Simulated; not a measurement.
# Fe2C2O6, r2SCAN: a self-consistent calculation at fixed positions

Program: an electronic-structure code (development build), plane waves with its own PAW datasets. The cell matches entry 9015997 of the Crystallography Open Database, at 1.014 times its volume per atom.

## Input

Lengths are in Å, energies in eV and positions fractional. Keys for the starting density, mixing and convergence are left out.

```yaml
crystal:
  lattice:
    - [2.19337697, 1.26634245, 4.26587963]
    - [-2.19337697, 1.26634245, 4.26587963]
    - [0.0, -2.53269495, 4.26587963]
  symmetry: { detect: false, time_reversal: true }
  atoms:
    - { symbol: Fe, position: [0.0, 0.0, 0.0], spin: 4.0 }
    - { symbol: Fe, position: [0.5, 0.5, 0.5], spin: 4.0 }
    - { symbol: C, position: [0.25, 0.25, 0.25] }
    - { symbol: C, position: [0.75, 0.75, 0.75] }
    - { symbol: O, position: [0.5385, 0.9615, 0.25] }
    - { symbol: O, position: [0.25, 0.5385, 0.9615] }
    - { symbol: O, position: [0.9615, 0.25, 0.5385] }
    - { symbol: O, position: [0.4615, 0.0385, 0.75] }
    - { symbol: O, position: [0.75, 0.4615, 0.0385] }
    - { symbol: O, position: [0.0385, 0.75, 0.4615] }
kpoints:
  mp_grid: { grid: [5, 5, 5], shift: [0.5, 0.5, 0.5] }
magnetization:
  spin_polarized: true
scf:
  occupations: { method: fermi_dirac, width: 0.039 }
  lower_state_search: standard
hamiltonian:
  pseudopotentials: { kind: paw }
  xc: r2scan
basis:
  ecutwfc: 500
```

## Result

- Free energy: -12882.1506 eV per cell, -1288.2151 eV per atom (its zero depends on the PAW datasets)
- Energy extrapolated to zero smearing: -12882.1506 eV per cell
- Valence electrons: 76
- k-points at the start of the run: 63
- Spin: collinear
- Total spin moment of the cell: about 0.0 μB

Electrons near each atom are the smooth valence density's integral over a sphere (radii in Å: Fe 1.40, C 1.06, O 0.95). The spheres may overlap, only waves up to 11 Å⁻¹ are summed, and the values aren't ionic charges. The spin moments are the program's own, from other spheres that don't overlap.

| Atom | Electrons | Spin moment, μB |
|---|---|---|
| Fe 1 | 17.22 | 0.02 |
| Fe 2 | 17.22 | -0.02 |
| C 3 | 6.24 | 0.00 |
| C 4 | 6.24 | 0.00 |
| O 5 | 6.14 | 0.00 |
| O 6 | 6.14 | 0.00 |
| O 7 | 6.14 | 0.00 |
| O 8 | 6.14 | 0.00 |
| O 9 | 6.14 | 0.00 |
| O 10 | 6.14 | 0.00 |

Long-wave Fourier components of the smooth valence density, as its integral over the cell times exp(-iG·r), in electrons:

| h k l | d, Å | Re | Im |
|---|---|---|---|
| 0 1 1 | 3.267 | 14.7 | 0.00 |
| 1 0 1 | 3.267 | 14.7 | 0.00 |
| 1 1 0 | 3.267 | 14.7 | 0.00 |
| 1 1 2 | 2.447 | 27.2 | 0.00 |
| 1 2 1 | 2.447 | 27.2 | 0.00 |
| 2 1 1 | 2.447 | 27.2 | 0.00 |
| 1 -1 0 | 2.193 | 11.7 | 0.00 |
| 0 1 -1 | 2.193 | 11.7 | 0.00 |
| 1 0 -1 | 2.193 | 11.7 | 0.00 |
| 2 2 2 | 2.133 | -4.38 | 0.00 |
| 0 2 1 | 1.951 | 14.2 | 0.00 |
| 2 0 1 | 1.951 | -14.2 | 0.00 |
| 0 1 2 | 1.951 | -14.2 | 0.00 |
| 1 0 2 | 1.951 | 14.2 | 0.00 |

This state isn't known to be the ground state.
